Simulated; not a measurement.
# NiCl2, a composed functional: a self-consistent calculation at fixed positions

Program: an electronic-structure code (development build), plane waves with its own PAW datasets. The cell is a known structure type with other elements put in, at an estimated volume. It was generated, and needn't be a real material.

## Input

Lengths are in Å, energies in eV and positions fractional. Keys for the starting density, mixing and convergence are left out.

```yaml
crystal:
  lattice:
    - [1.13170231, -3.47992796, 0.0]
    - [0.0, 1.92398172, -3.11270946]
    - [5.91614522, 0.0, 0.0]
  atoms:
    - { symbol: Ni, position: [0.0, 0.0, 0.0], spin: 2.0 }
    - { symbol: Cl, position: [0.5, 0.75, 0.75] }
    - { symbol: Cl, position: [0.5, 0.25, 0.25] }
kpoints:
  mp_grid: { grid: [4, 4, 2], shift: [0, 0, 0] }
magnetization:
  spin_polarized: true
scf:
  occupations: { method: cold, width: 0.0131 }
hamiltonian:
  pseudopotentials: { kind: paw }
  xc:
    exchange: pbe
    correlation: pbe
    exx: { coeff: 0.277, omega: 0.232 }
basis:
  ecutwfc: 420
```

## Result

The hybrid ran on the mesh above. Its free energy and density were then corrected to a 6×6×3 mesh, by adding the change that a PBE run showed between the two meshes.

- Free energy: -8001.4313 eV per cell, -2667.1438 eV per atom (its zero depends on the PAW datasets)
- Valence electrons: 32
- k-points at the start of the run: 14
- Spin: collinear
- Total spin moment of the cell: about 2.0 μB

Electrons near each atom are the smooth valence density's integral over a sphere (radii in Å: Ni 1.38, Cl 1.28). The spheres may overlap, only waves up to 11 Å⁻¹ are summed, and the values aren't ionic charges. The spin moments are the program's own, from other spheres that don't overlap.

| Atom | Electrons | Spin moment, μB |
|---|---|---|
| Ni 1 | 16.90 | 1.74 |
| Cl 2 | 6.23 | 0.12 |
| Cl 3 | 6.23 | 0.12 |

Long-wave Fourier components of the smooth valence density, as its integral over the cell times exp(-iG·r), in electrons:

| h k l | d, Å | Re | Im |
|---|---|---|---|
| 0 0 1 | 5.526 | 16.1 | 0.00 |
| 0 1 0 | 3.113 | 13.6 | 0.00 |
| 1 0 1 | 3.113 | 13.6 | 0.00 |
| 1 -1 0 | 3.113 | 13.6 | 0.00 |
| 1 0 0 | 2.960 | 6.43 | 0.00 |
| 0 1 1 | 2.960 | 6.43 | 0.00 |
| 1 -1 1 | 2.960 | 6.43 | 0.00 |
| 0 0 2 | 2.763 | 6.77 | 0.00 |
| 0 1 -1 | 2.518 | 17.4 | 0.00 |
| 1 0 2 | 2.518 | 17.4 | 0.00 |
| 1 -1 -1 | 2.518 | 17.4 | 0.00 |
| 0 1 2 | 2.291 | 11.5 | 0.00 |
| 1 0 -1 | 2.291 | 11.5 | 0.00 |
| 1 -1 2 | 2.291 | 11.5 | 0.00 |

This state isn't known to be the ground state.
